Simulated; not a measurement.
# Co2Sb2, r2SCAN: a self-consistent calculation at fixed positions

Program: an electronic-structure code (development build), plane waves with its own PAW datasets. The cell is a known structure type with other elements put in, at an estimated volume. It was generated, and needn't be a real material.

## Input

Lengths are in Å, energies in eV and positions fractional. Keys for the starting density, mixing and convergence are left out.

```yaml
crystal:
  lattice:
    - [2.71134432, 2.71134432, 0.0]
    - [-2.71134432, 2.71134432, 0.0]
    - [0.0, 0.0, 5.42268865]
  atoms:
    - { symbol: Co, position: [0.0, 0.0, 0.0], spin: 3.0 }
    - { symbol: Co, position: [0.5, 0.5, 0.5], spin: -3.0 }
    - { symbol: Sb, position: [0.0, 0.0, 0.5] }
    - { symbol: Sb, position: [0.5, 0.5, 0.0] }
kpoints:
  mp_grid: { grid: [5, 5, 4], shift: [0.0, 0.0, 0.0] }
magnetization:
  spin_polarized: true
scf:
  occupations: { method: fermi_dirac, width: 0.0138 }
hamiltonian:
  pseudopotentials: { kind: paw }
  xc: r2scan
basis:
  ecutwfc: 500
```

## Result

- Free energy: -23259.7713 eV per cell, -5814.9428 eV per atom (its zero depends on the PAW datasets)
- Energy extrapolated to zero smearing: -23259.7705 eV per cell
- Valence electrons: 64
- k-points at the start of the run: 18
- Spin: collinear
- Total spin moment of the cell: about 0.0 μB

Electrons near each atom are the smooth valence density's integral over a sphere (radii in Å: Co 1.39, Sb 1.40). The spheres may overlap, only waves up to 11 Å⁻¹ are summed, and the values aren't ionic charges. The spin moments are the program's own, from other spheres that don't overlap.

| Atom | Electrons | Spin moment, μB |
|---|---|---|
| Co 1 | 16.45 | 1.46 |
| Co 2 | 16.45 | -1.46 |
| Sb 3 | 13.19 | 0.05 |
| Sb 4 | 13.19 | -0.05 |

Long-wave Fourier components of the smooth valence density, as the integral over the cell of the density times exp(-iG·r), in electrons:

| h k l | d, Å | Re | Im |
|---|---|---|---|
| 0 1 1 | 3.131 | 7.39 | 0.00 |
| 0 1 -1 | 3.131 | 7.39 | 0.00 |
| 1 0 1 | 3.131 | 7.39 | 0.00 |
| 1 0 -1 | 3.131 | 7.39 | 0.00 |
| 0 0 2 | 2.711 | 39.9 | 0.00 |
| 1 1 0 | 2.711 | 39.9 | 0.00 |
| 1 -1 0 | 2.711 | 39.9 | 0.00 |
| 1 1 2 | 1.917 | 29.6 | 0.00 |
| 1 1 -2 | 1.917 | 29.6 | 0.00 |
| 1 -1 2 | 1.917 | 29.6 | 0.00 |
| 1 -1 -2 | 1.917 | 29.6 | 0.00 |
| 0 2 0 | 1.917 | 29.6 | 0.00 |
| 2 0 0 | 1.917 | 29.6 | 0.00 |
| 0 1 3 | 1.635 | 6.85 | 0.00 |

This state isn't known to be the ground state.
